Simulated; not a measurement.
# Br8PdSb2Rb2, r2SCAN: a self-consistent calculation at fixed positions

Program: an electronic-structure code (development build), plane waves with its own PAW datasets. The cell is a known structure type with other elements put in, at an estimated volume. It was generated, and needn't be a real material.

## Input

Lengths are in Å, energies in eV and positions fractional. Keys for the starting density, mixing and convergence are left out.

```yaml
crystal:
  lattice:
    - [5.97675389, 3.57889095, 0.0]
    - [5.97675389, -3.57889095, 0.0]
    - [3.44880713, 0.0, -9.73912314]
  atoms:
    - { symbol: Br, position: [0.9144, 0.9144, 0.695] }
    - { symbol: Br, position: [0.0856, 0.0856, 0.305] }
    - { symbol: Pd, position: [0.0, 0.0, 0.0] }
    - { symbol: Br, position: [0.3484, 0.3484, 0.4979] }
    - { symbol: Br, position: [0.6516, 0.6516, 0.5021] }
    - { symbol: Br, position: [0.8968, 0.373, 0.8663] }
    - { symbol: Br, position: [0.627, 0.1032, 0.1337] }
    - { symbol: Br, position: [0.1032, 0.627, 0.1337] }
    - { symbol: Br, position: [0.373, 0.8968, 0.8663] }
    - { symbol: Sb, position: [0.1321, 0.1321, 0.6074] }
    - { symbol: Sb, position: [0.8679, 0.8679, 0.3926] }
    - { symbol: Rb, position: [0.3973, 0.3973, 0.8335] }
    - { symbol: Rb, position: [0.6027, 0.6027, 0.1665] }
kpoints:
  mp_grid: { grid: [3, 3, 2], shift: [0.0, 0.0, 0.0] }
magnetization:
  spin_polarized: false
scf:
  occupations: { method: fermi_dirac, width: 0.0139 }
  lower_state_search: "off"
hamiltonian:
  pseudopotentials: { kind: paw }
  xc: r2scan
basis:
  ecutwfc: 500
```

## Result

- Free energy: -48891.8175 eV per cell, -3760.9090 eV per atom (its zero depends on the PAW datasets)
- Energy extrapolated to zero smearing: -48891.8138 eV per cell
- Valence electrons: 122
- k-points at the start of the run: 8
- Spin: not polarised

Electrons near each atom are the smooth valence density's integral over a sphere (radii in Å: Br 1.40, Pd 1.40, Sb 1.40, Rb 1.40). The spheres may overlap, only waves up to 11 Å⁻¹ are summed, and the values aren't ionic charges.

| Atom | Electrons |
|---|---|
| Br 1 | 6.17 |
| Br 2 | 6.17 |
| Pd 3 | 17.39 |
| Br 4 | 6.15 |
| Br 5 | 6.15 |
| Br 6 | 6.14 |
| Br 7 | 6.14 |
| Br 8 | 6.14 |
| Br 9 | 6.14 |
| Sb 10 | 12.98 |
| Sb 11 | 12.98 |
| Rb 12 | 7.45 |
| Rb 13 | 7.45 |

Long-wave Fourier components of the smooth valence density, as its integral over the cell times exp(-iG·r), in electrons:

| h k l | d, Å | Re | Im |
|---|---|---|---|
| 0 0 1 | 9.739 | 3.37 | 0.00 |
| 0 1 0 | 6.042 | 26.0 | 0.00 |
| 1 0 0 | 6.042 | 26.0 | 0.00 |
| 1 1 1 | 5.785 | 30.9 | 0.00 |
| 1 1 0 | 5.634 | 16.1 | 0.00 |
| 0 1 1 | 5.603 | 15.1 | 0.00 |
| 1 0 1 | 5.603 | 15.1 | 0.00 |
| 0 0 2 | 4.870 | 14.0 | 0.00 |
| 0 1 -1 | 4.766 | -12.0 | 0.00 |
| 1 0 -1 | 4.766 | -12.0 | 0.00 |
| 1 1 2 | 4.502 | -2.26 | 0.00 |
| 1 1 -1 | 4.295 | 7.43 | 0.00 |
| 0 1 2 | 4.174 | 5.13 | 0.00 |
| 1 0 2 | 4.174 | 5.13 | 0.00 |

This state isn't known to be the ground state.
